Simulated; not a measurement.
# NaF11Cl2Pd, r2SCAN: a self-consistent calculation at fixed positions

Program: an electronic-structure code (development build), plane waves with its own PAW datasets. The cell is a known structure type with other elements put in, at an estimated volume. It was generated, and needn't be a real material.

## Input

Lengths are in Å, energies in eV and positions fractional. Keys for the starting density, mixing and convergence are left out.

```yaml
crystal:
  lattice:
    - [5.849883, -2.013122, 5.036124]
    - [-0.813596, 5.803752, 0.0]
    - [-2.21774, -2.013122, 5.036124]
  atoms:
    - { symbol: Na, position: [0.0, 0.0, 0.0] }
    - { symbol: F, position: [0.3479, 0.7396, 0.2608] }
    - { symbol: F, position: [0.6521, 0.2604, 0.7392] }
    - { symbol: F, position: [0.5, 0.5, 0.5] }
    - { symbol: F, position: [0.6985, 0.2033, 0.2204] }
    - { symbol: F, position: [0.3015, 0.7967, 0.7796] }
    - { symbol: Cl, position: [0.2313, 0.4993, 0.5007] }
    - { symbol: Cl, position: [0.7687, 0.5007, 0.4993] }
    - { symbol: Pd, position: [0.5, 0.0, 0.0] }
    - { symbol: F, position: [0.9998, 0.3344, 0.3351] }
    - { symbol: F, position: [0.0002, 0.6656, 0.6649] }
    - { symbol: F, position: [0.3011, 0.2207, 0.2026] }
    - { symbol: F, position: [0.6989, 0.7793, 0.7974] }
    - { symbol: F, position: [0.1098, 0.2662, 0.7336] }
    - { symbol: F, position: [0.8902, 0.7338, 0.2664] }
kpoints:
  mp_grid: { grid: [3, 4, 4], shift: [0.0, 0.0, 0.0] }
magnetization:
  spin_polarized: false
scf:
  occupations: { method: fermi_dirac, width: 0.0984 }
  lower_state_search: "off"
hamiltonian:
  pseudopotentials: { kind: paw }
  xc: r2scan
basis:
  ecutwfc: 500
```

## Result

- Free energy: -19527.7497 eV per cell, -1301.8500 eV per atom (its zero depends on the PAW datasets)
- Energy extrapolated to zero smearing: -19527.6399 eV per cell
- Valence electrons: 118
- k-points at the start of the run: 26
- Spin: not polarised

Electrons near each atom are the smooth valence density's integral over a sphere (radii in Å: Na 1.40, F 0.96, Cl 1.28, Pd 1.40). The spheres may overlap, only waves up to 11 Å⁻¹ are summed, and the values aren't ionic charges.

| Atom | Electrons |
|---|---|
| Na 1 | 8.25 |
| F 2 | 6.58 |
| F 3 | 6.58 |
| F 4 | 6.53 |
| F 5 | 6.59 |
| F 6 | 6.59 |
| Cl 7 | 5.78 |
| Cl 8 | 5.78 |
| Pd 9 | 16.71 |
| F 10 | 6.57 |
| F 11 | 6.57 |
| F 12 | 6.59 |
| F 13 | 6.59 |
| F 14 | 6.56 |
| F 15 | 6.56 |

Long-wave Fourier components of the smooth valence density, as its integral over the cell times exp(-iG·r), in electrons:

| h k l | d, Å | Re | Im |
|---|---|---|---|
| 1 0 0 | 7.170 | -5.80 | 0.00 |
| 0 1 0 | 5.389 | 3.53 | 0.00 |
| 0 0 1 | 5.388 | 3.50 | 0.00 |
| 1 -1 0 | 5.037 | -12.8 | 0.00 |
| 1 0 1 | 5.036 | -12.8 | 0.00 |
| 1 -1 1 | 4.637 | -7.40 | 0.00 |
| 0 1 -1 | 4.226 | 48.7 | 0.00 |
| 1 1 0 | 3.825 | -7.48 | 0.00 |
| 1 0 -1 | 3.825 | -7.56 | 0.00 |
| 2 -1 1 | 3.629 | 7.89 | 0.00 |
| 2 0 0 | 3.585 | 9.75 | 0.00 |
| 0 1 1 | 3.497 | 29.6 | 0.00 |
| 2 -1 0 | 3.465 | 32.6 | 0.00 |
| 2 0 1 | 3.465 | 32.5 | 0.00 |

This state isn't known to be the ground state.
